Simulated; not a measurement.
# LaO, PBE with spin-orbit coupling: a self-consistent calculation at fixed positions

Program: an electronic-structure code (development build), plane waves with its own PAW datasets. The cell is a known structure type with other elements put in, then strained and with its atoms displaced. It was generated, and needn't be a real material.

## Input

Lengths are in Å, energies in eV and positions fractional. Keys for the starting density, mixing and convergence are left out.

```yaml
crystal:
  lattice:
    - [-0.072645, 2.720349, 2.700385]
    - [2.796545, -0.083162, 2.710902]
    - [2.710915, 2.645236, 0.002468]
  atoms:
    - { symbol: La, position: [0.949572, 0.025862, 0.029721] }
    - { symbol: O, position: [0.550721, 0.487696, 0.542451] }
kpoints:
  mp_grid: { grid: [6, 6, 6], shift: [0.0, 0.5, 0.5] }
magnetization:
  noncollinear: true
  spin_orbit: true
scf:
  occupations: { method: fermi_dirac }
hamiltonian:
  pseudopotentials: { kind: paw_fr }
  xc: pbe
basis:
  ecutwfc: 420
```

## Result

- Free energy: -6825.5101 eV per cell, -3412.7551 eV per atom (its zero depends on the PAW datasets)
- Energy extrapolated to zero smearing: -6825.4828 eV per cell
- Valence electrons: 17
- k-points at the start of the run: 108
- Spin: spinor wavefunctions, with every site's spin moment under 0.01 μB

Electrons near each atom are the smooth valence density's integral over a sphere (radii in Å: La 1.40, O 0.95). The spheres may overlap, only waves up to 11 Å⁻¹ are summed, and the values aren't ionic charges.

| Atom | Electrons |
|---|---|
| La 1 | 8.24 |
| O 2 | 5.56 |

Long-wave Fourier components of the smooth valence density, as its integral over the cell times exp(-iG·r), in electrons:

| h k l | d, Å | Re | Im |
|---|---|---|---|
| 0 1 0 | 3.230 | -0.23 | -1.11 |
| 1 0 0 | 3.213 | -0.19 | 2.89 |
| 1 1 1 | 3.104 | 0.23 | 2.11 |
| 0 0 1 | 3.100 | -0.27 | 0.43 |
| 0 1 1 | 2.787 | 7.52 | -2.01 |
| 1 0 1 | 2.721 | 6.84 | -1.91 |
| 1 1 0 | 2.704 | 7.35 | -0.50 |
| 1 -1 0 | 2.005 | 4.06 | -0.51 |
| 1 2 1 | 1.945 | 3.85 | -1.45 |
| 1 0 -1 | 1.936 | 3.94 | 0.44 |
| 0 1 -1 | 1.921 | 3.82 | 0.98 |
| 2 1 1 | 1.915 | 3.02 | -1.74 |
| 1 1 2 | 1.893 | 3.04 | -2.17 |
| 0 2 1 | 1.702 | -1.72 | -0.04 |

This state isn't known to be the ground state.
